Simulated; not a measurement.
# Cu2F6, PBE: a self-consistent calculation at fixed positions

Program: an electronic-structure code (development build), plane waves with its own PAW datasets. The cell is a known structure type with other elements put in, at an estimated volume. It was generated, and needn't be a real material.

## Input

Lengths are in Å, energies in eV and positions fractional. Keys for the starting density, mixing and convergence are left out.

```yaml
crystal:
  lattice:
    - [0.0, 3.64915002, 3.64915002]
    - [3.64915002, 0.0, 3.64915002]
    - [3.64915002, 3.64915002, 0.0]
  symmetry: { detect: false, time_reversal: true }
  atoms:
    - { symbol: Cu, position: [0.0, 0.0, 0.0], spin: 2.0 }
    - { symbol: Cu, position: [0.5, 0.5, 0.5], spin: 2.0 }
    - { symbol: F, position: [0.75, 0.25, 0.25] }
    - { symbol: F, position: [0.25, 0.75, 0.75] }
    - { symbol: F, position: [0.25, 0.75, 0.25] }
    - { symbol: F, position: [0.75, 0.25, 0.75] }
    - { symbol: F, position: [0.25, 0.25, 0.75] }
    - { symbol: F, position: [0.75, 0.75, 0.25] }
kpoints:
  mp_grid: { grid: [4, 4, 4], shift: [0.0, 0.0, 0.0] }
magnetization:
  spin_polarized: true
scf:
  occupations: { method: fermi_dirac, width: 0.0224 }
hamiltonian:
  pseudopotentials: { kind: paw }
  xc: pbe
basis:
  ecutwfc: 420
```

## Result

- Free energy: -18094.0149 eV per cell, -2261.7519 eV per atom (its zero depends on the PAW datasets)
- Energy extrapolated to zero smearing: -18094.0149 eV per cell
- Valence electrons: 80
- k-points at the start of the run: 36
- Spin: collinear
- Total spin moment of the cell: about 0.0 μB

Electrons near each atom are the smooth valence density's integral over a sphere (radii in Å: Cu 1.40, F 0.96). The spheres may overlap, only waves up to 11 Å⁻¹ are summed, and the values aren't ionic charges. The spin moments are the program's own, from other spheres that don't overlap.

| Atom | Electrons | Spin moment, μB |
|---|---|---|
| Cu 1 | 20.19 | 0.72 |
| Cu 2 | 20.19 | -0.72 |
| F 3 | 6.73 | 0.00 |
| F 4 | 6.73 | 0.00 |
| F 5 | 6.73 | 0.00 |
| F 6 | 6.73 | 0.00 |
| F 7 | 6.73 | 0.00 |
| F 8 | 6.73 | 0.00 |

Long-wave Fourier components of the smooth valence density, as its integral over the cell times exp(-iG·r), in electrons:

| h k l | d, Å | Re | Im |
|---|---|---|---|
| 0 1 1 | 3.649 | 42.4 | 0.00 |
| 1 0 1 | 3.649 | 42.4 | 0.00 |
| 1 1 0 | 3.649 | 42.4 | 0.00 |
| 0 1 -1 | 2.580 | 16.5 | 0.00 |
| 1 0 -1 | 2.580 | 16.5 | 0.00 |
| 1 1 2 | 2.580 | 16.5 | 0.00 |
| 1 2 1 | 2.580 | 16.5 | 0.00 |
| 1 -1 0 | 2.580 | 16.5 | 0.00 |
| 2 1 1 | 2.580 | 16.5 | 0.00 |
| 0 0 2 | 2.107 | -1.69 | 0.00 |
| 0 2 0 | 2.107 | -1.69 | 0.00 |
| 2 0 0 | 2.107 | -1.69 | 0.00 |
| 2 2 2 | 2.107 | -1.69 | 0.00 |
| 0 2 2 | 1.825 | 42.4 | 0.00 |

This state isn't known to be the ground state.
